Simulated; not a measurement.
# C8H12, PBE: a self-consistent calculation at fixed positions

Program: an electronic-structure code (development build), plane waves with its own PAW datasets. The cell is a slab in vacuum. It was generated, and needn't be a real material.

## Input

Lengths are in Å, energies in eV and positions fractional. Keys for the starting density, mixing and convergence are left out.

```yaml
crystal:
  lattice:
    - [6.437774, 0.0, 0.0]
    - [-3.200269, 5.775123, 0.0]
    - [0.0, 0.0, 14.737629]
  atoms:
    - { symbol: C, position: [0.01091, 0.021563, 0.039142] }
    - { symbol: C, position: [0.742074, 0.465032, 0.197931] }
    - { symbol: C, position: [0.71189, 0.418254, 0.119936] }
    - { symbol: C, position: [0.444413, 0.863528, 0.278562] }
    - { symbol: C, position: [0.051569, 0.084579, 0.13004] }
    - { symbol: C, position: [0.777149, 0.530498, 0.291304] }
    - { symbol: C, position: [0.680921, 0.361382, 0.026418] }
    - { symbol: C, position: [0.411034, 0.803174, 0.186632] }
    - { symbol: H, position: [0.245256, 0.493543, 0.015583] }
    - { symbol: H, position: [0.977191, 0.933073, 0.17149] }
    - { symbol: H, position: [0.483644, 0.95448, 0.144838] }
    - { symbol: H, position: [0.211767, 0.397411, 0.304313] }
    - { symbol: H, position: [0.960807, 0.184624, 0.147434] }
    - { symbol: H, position: [0.696882, 0.629131, 0.306295] }
    - { symbol: H, position: [0.498021, 0.257512, 0.010894] }
    - { symbol: H, position: [0.224439, 0.701281, 0.172294] }
    - { symbol: H, position: [0.766508, 0.261444, 0.011792] }
    - { symbol: H, position: [0.494521, 0.707418, 0.169954] }
    - { symbol: H, position: [0.234386, 0.183948, 0.148855] }
    - { symbol: H, position: [0.958846, 0.626078, 0.306728] }
kpoints:
  mp_grid: { grid: [3, 3, 1], shift: [0.5, 0.0, 0.0] }
magnetization:
  spin_polarized: false
scf:
  occupations: { method: fermi_dirac }
  lower_state_search: "off"
hamiltonian:
  pseudopotentials: { kind: paw }
  xc: pbe
basis:
  ecutwfc: 420
```

## Result

- Free energy: -2178.4488 eV per cell, -108.9224 eV per atom (its zero depends on the PAW datasets)
- Energy extrapolated to zero smearing: -2178.3365 eV per cell
- Valence electrons: 44
- k-points at the start of the run: 5
- Spin: not polarised

Electrons near each atom are the smooth valence density's integral over a sphere (radii in Å: C 1.06, H 0.66). The spheres may overlap, only waves up to 11 Å⁻¹ are summed, and the values aren't ionic charges.

| Atom | Electrons |
|---|---|
| C 1 | 3.54 |
| C 2 | 4.71 |
| C 3 | 4.73 |
| C 4 | 3.52 |
| C 5 | 4.88 |
| C 6 | 4.44 |
| C 7 | 4.41 |
| C 8 | 4.93 |
| H 9 | 0.47 |
| H 10 | 0.88 |
| H 11 | 0.88 |
| H 12 | 0.47 |
| H 13 | 0.81 |
| H 14 | 0.93 |
| H 15 | 0.89 |
| H 16 | 0.85 |
| H 17 | 0.89 |
| H 18 | 0.90 |
| H 19 | 0.86 |
| H 20 | 0.91 |

Long-wave Fourier components of the smooth valence density, as its integral over the cell times exp(-iG·r), in electrons:

| h k l | d, Å | Re | Im |
|---|---|---|---|
| 0 0 1 | 14.738 | 19.2 | -29.8 |
| 0 0 2 | 7.369 | -6.78 | -15.0 |
| 0 1 0 | 5.775 | -3.57 | -1.25 |
| 1 0 0 | 5.631 | -1.09 | 7.39 |
| 1 -1 0 | 5.616 | -1.54 | -7.03 |
| 0 1 1 | 5.377 | 4.77 | -3.53 |
| 0 1 -1 | 5.377 | -2.18 | -9.81 |
| 1 0 1 | 5.260 | 6.15 | 5.44 |
| 1 0 -1 | 5.260 | -2.47 | 1.08 |
| 1 -1 1 | 5.247 | -2.05 | -0.79 |
| 1 -1 -1 | 5.247 | 5.84 | -5.92 |
| 0 0 3 | 4.912 | -1.04 | -0.21 |
| 0 1 2 | 4.545 | -0.93 | -12.3 |
| 0 1 -2 | 4.545 | 6.61 | -6.55 |

This state isn't known to be the ground state.
